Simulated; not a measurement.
# SmGe3, a composed functional: a self-consistent calculation at fixed positions

Program: an electronic-structure code (development build), plane waves with its own PAW datasets. The cell is a known structure type with other elements put in, at an estimated volume. It was generated, and needn't be a real material.

## Input

Lengths are in Å, energies in eV and positions fractional. Keys for the starting density, mixing and convergence are left out.

```yaml
crystal:
  lattice:
    - [4.288739, 0.0, 0.0]
    - [0.0, 4.288739, 0.0]
    - [0.0, 0.0, 4.288739]
  atoms:
    - { symbol: Sm, position: [0.0, 0.0, 0.0] }
    - { symbol: Ge, position: [0.0, 0.5, 0.5] }
    - { symbol: Ge, position: [0.5, 0.0, 0.5] }
    - { symbol: Ge, position: [0.5, 0.5, 0.0] }
kpoints:
  mp_grid: { grid: [3, 3, 3], shift: [0, 0, 0] }
magnetization:
  spin_polarized: false
scf:
  occupations: { method: fermi_dirac }
hamiltonian:
  pseudopotentials: { kind: paw }
  xc:
    exchange: pbe
    correlation: pbe
    exx: { coeff: 0.151, omega: 0.211 }
basis:
  ecutwfc: 420
```

## Result

The hybrid ran on the mesh above. Its free energy and density were then corrected to a 4×4×4 mesh, by adding the change that a PBE run showed between the two meshes.

- Free energy: -21128.6305 eV per cell, -5282.1576 eV per atom (its zero depends on the PAW datasets)
- Valence electrons: 58
- Spin: not polarised

Electrons near each atom are the smooth valence density's integral over a sphere (radii in Å: Sm 1.40, Ge 1.40). The spheres may overlap, only waves up to 11 Å⁻¹ are summed, and the values aren't ionic charges.

| Atom | Electrons |
|---|---|
| Sm 1 | 13.92 |
| Ge 2 | 12.85 |
| Ge 3 | 12.85 |
| Ge 4 | 12.85 |

Long-wave Fourier components of the smooth valence density, as the integral over the cell of the density times exp(-iG·r), in electrons:

| h k l | d, Å | Re | Im |
|---|---|---|---|
| 0 0 1 | 4.289 | 0.11 | 0.00 |
| 0 1 0 | 4.289 | 0.11 | 0.00 |
| 1 0 0 | 4.289 | 0.11 | 0.00 |
| 0 1 1 | 3.033 | -0.98 | 0.00 |
| 0 1 -1 | 3.033 | -0.98 | 0.00 |
| 1 0 1 | 3.033 | -0.98 | 0.00 |
| 1 0 -1 | 3.033 | -0.98 | 0.00 |
| 1 1 0 | 3.033 | -0.98 | 0.00 |
| 1 -1 0 | 3.033 | -0.98 | 0.00 |
| 1 1 1 | 2.476 | 32.5 | 0.00 |
| 1 1 -1 | 2.476 | 32.5 | 0.00 |
| 1 -1 1 | 2.476 | 32.5 | 0.00 |
| 1 -1 -1 | 2.476 | 32.5 | 0.00 |
| 0 0 2 | 2.144 | 28.7 | 0.00 |

This state isn't known to be the ground state. Spin polarisation was switched off, and a magnetic state may lie much lower.
